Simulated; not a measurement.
# NaO3Fe2, r2SCAN +U: a self-consistent calculation at fixed positions

Program: an electronic-structure code (development build), plane waves with its own PAW datasets. The cell matches entry 1529899 of the Crystallography Open Database, at 1.013 times its volume per atom.

## Input

Lengths are in Å, energies in eV and positions fractional. Keys for the starting density, mixing and convergence are left out.

```yaml
crystal:
  lattice:
    - [3.0601732, 0.0, 0.0]
    - [-1.5300866, 2.65018833, 0.0]
    - [0.0, 0.0, 7.81162689]
  atoms:
    - { symbol: Na, position: [0.0, 0.0, 0.5] }
    - { symbol: O, position: [0.33333, 0.66667, 0.665] }
    - { symbol: O, position: [0.66667, 0.33333, 0.335] }
    - { symbol: O, position: [0.0, 0.0, 0.0] }
    - { symbol: Fe, position: [0.33333, 0.66667, 0.1647], spin: 4.0 }
    - { symbol: Fe, position: [0.66667, 0.33333, 0.8353], spin: 4.0 }
kpoints:
  mp_grid: { grid: [7, 7, 3], shift: [0.0, 0.0, 0.5] }
magnetization:
  spin_polarized: true
scf:
  occupations: { method: cold, width: 0.0653 }
hamiltonian:
  pseudopotentials: { kind: paw }
  xc: r2scan
  hubbard:
    projectors: all-electron-ortho-atomic
    sites:
      - { species: Fe, l: d, u_eff: 3.52 }
      - { species: O, l: p, u_eff: 3.97 }
basis:
  ecutwfc: 500
```

## Result

- Free energy: -12160.2470 eV per cell, -2026.7078 eV per atom (its zero depends on the PAW datasets)
- Energy extrapolated to zero smearing: -12160.2468 eV per cell
- Valence electrons: 59
- k-points at the start of the run: 74 (the crystal's symmetry wasn't imposed)
- Spin: collinear
- Total spin moment of the cell: about 9.0 μB

Electrons near each atom are the smooth valence density's integral over a sphere (radii in Å: Na 1.40, O 0.95, Fe 1.40). The spheres may overlap, only waves up to 11 Å⁻¹ are summed, and the values aren't ionic charges. The spin moments are the program's own, from other spheres that don't overlap.

| Atom | Electrons | Spin moment, μB |
|---|---|---|
| Na 1 | 8.91 | 0.00 |
| O 2 | 5.70 | 0.30 |
| O 3 | 5.70 | 0.30 |
| O 4 | 5.80 | 0.21 |
| Fe 5 | 15.08 | 3.88 |
| Fe 6 | 15.08 | 3.88 |

Long-wave Fourier components of the smooth valence density, as its integral over the cell times exp(-iG·r), in electrons:

| h k l | d, Å | Re | Im |
|---|---|---|---|
| 0 0 1 | 7.812 | 6.49 | 0.00 |
| 0 0 2 | 3.906 | -4.59 | 0.00 |
| 0 1 0 | 2.650 | -4.07 | 0.00 |
| 1 0 0 | 2.650 | -4.06 | 0.01 |
| 1 -1 0 | 2.650 | -4.06 | 0.01 |
| 0 0 3 | 2.604 | -14.5 | 0.00 |
| 0 1 1 | 2.510 | 3.66 | 0.00 |
| 0 1 -1 | 2.510 | -14.4 | 0.00 |
| 1 0 1 | 2.510 | -14.3 | 0.00 |
| 1 0 -1 | 2.510 | 3.70 | 0.06 |
| 1 -1 1 | 2.510 | 3.70 | 0.06 |
| 1 -1 -1 | 2.510 | -14.3 | 0.00 |
| 0 1 2 | 2.193 | 34.1 | 0.00 |
| 0 1 -2 | 2.193 | -3.89 | 0.00 |

This state isn't known to be the ground state.
